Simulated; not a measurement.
# Na2Sb2O6, BLYP: a self-consistent calculation at fixed positions

Program: an electronic-structure code (development build), plane waves with its own PAW datasets. The cell matches entry 9005220 of the Crystallography Open Database, at 0.978 times its volume per atom.

## Input

Lengths are in Å, energies in eV and positions fractional. Keys for the starting density, mixing and convergence are left out.

```yaml
crystal:
  lattice:
    - [2.63073767, 1.51886019, 5.27107325]
    - [-2.63073767, 1.51886019, 5.27107325]
    - [0.0, -3.03771046, 5.27107325]
  atoms:
    - { symbol: Na, position: [0.6391, 0.6391, 0.6391] }
    - { symbol: Na, position: [0.3609, 0.3609, 0.3609] }
    - { symbol: Sb, position: [0.83904, 0.83904, 0.83904] }
    - { symbol: Sb, position: [0.16096, 0.16096, 0.16096] }
    - { symbol: O, position: [0.8099, 0.0413, 0.4402] }
    - { symbol: O, position: [0.4402, 0.8099, 0.0413] }
    - { symbol: O, position: [0.0413, 0.4402, 0.8099] }
    - { symbol: O, position: [0.1901, 0.9587, 0.5598] }
    - { symbol: O, position: [0.5598, 0.1901, 0.9587] }
    - { symbol: O, position: [0.9587, 0.5598, 0.1901] }
kpoints:
  mp_grid: { grid: [4, 4, 4], shift: [0.0, 0.0, 0.0] }
magnetization:
  spin_polarized: false
scf:
  occupations: { method: fermi_dirac, width: 0.0478 }
  lower_state_search: "off"
hamiltonian:
  pseudopotentials: { kind: paw }
  xc: blyp
basis:
  ecutwfc: 420
```

## Result

- Free energy: -19397.7387 eV per cell, -1939.7739 eV per atom (its zero depends on the PAW datasets)
- Energy extrapolated to zero smearing: -19397.7387 eV per cell
- Valence electrons: 84
- k-points at the start of the run: 14
- Spin: not polarised

Electrons near each atom are the smooth valence density's integral over a sphere (radii in Å: Na 1.40, Sb 1.40, O 0.95). The spheres may overlap, only waves up to 11 Å⁻¹ are summed, and the values aren't ionic charges.

| Atom | Electrons |
|---|---|
| Na 1 | 8.43 |
| Na 2 | 8.43 |
| Sb 3 | 14.11 |
| Sb 4 | 14.11 |
| O 5 | 5.81 |
| O 6 | 5.81 |
| O 7 | 5.81 |
| O 8 | 5.81 |
| O 9 | 5.81 |
| O 10 | 5.81 |

Long-wave Fourier components of the smooth valence density, as its integral over the cell times exp(-iG·r), in electrons:

| h k l | d, Å | Re | Im |
|---|---|---|---|
| 1 1 1 | 5.271 | -18.6 | 0.00 |
| 0 0 1 | 4.378 | 6.27 | 0.00 |
| 0 1 0 | 4.378 | 6.27 | 0.00 |
| 1 0 0 | 4.378 | 6.27 | 0.00 |
| 0 1 1 | 3.948 | -15.8 | 0.00 |
| 1 0 1 | 3.948 | -15.8 | 0.00 |
| 1 1 0 | 3.948 | -15.8 | 0.00 |
| 1 1 2 | 2.986 | -21.5 | 0.00 |
| 1 2 1 | 2.986 | -21.5 | 0.00 |
| 2 1 1 | 2.986 | -21.5 | 0.00 |
| 2 2 2 | 2.635 | 0.32 | 0.00 |
| 0 1 -1 | 2.631 | 16.9 | 0.00 |
| 1 0 -1 | 2.631 | 16.9 | 0.00 |
| 1 -1 0 | 2.631 | 16.9 | 0.00 |

This state isn't known to be the ground state.
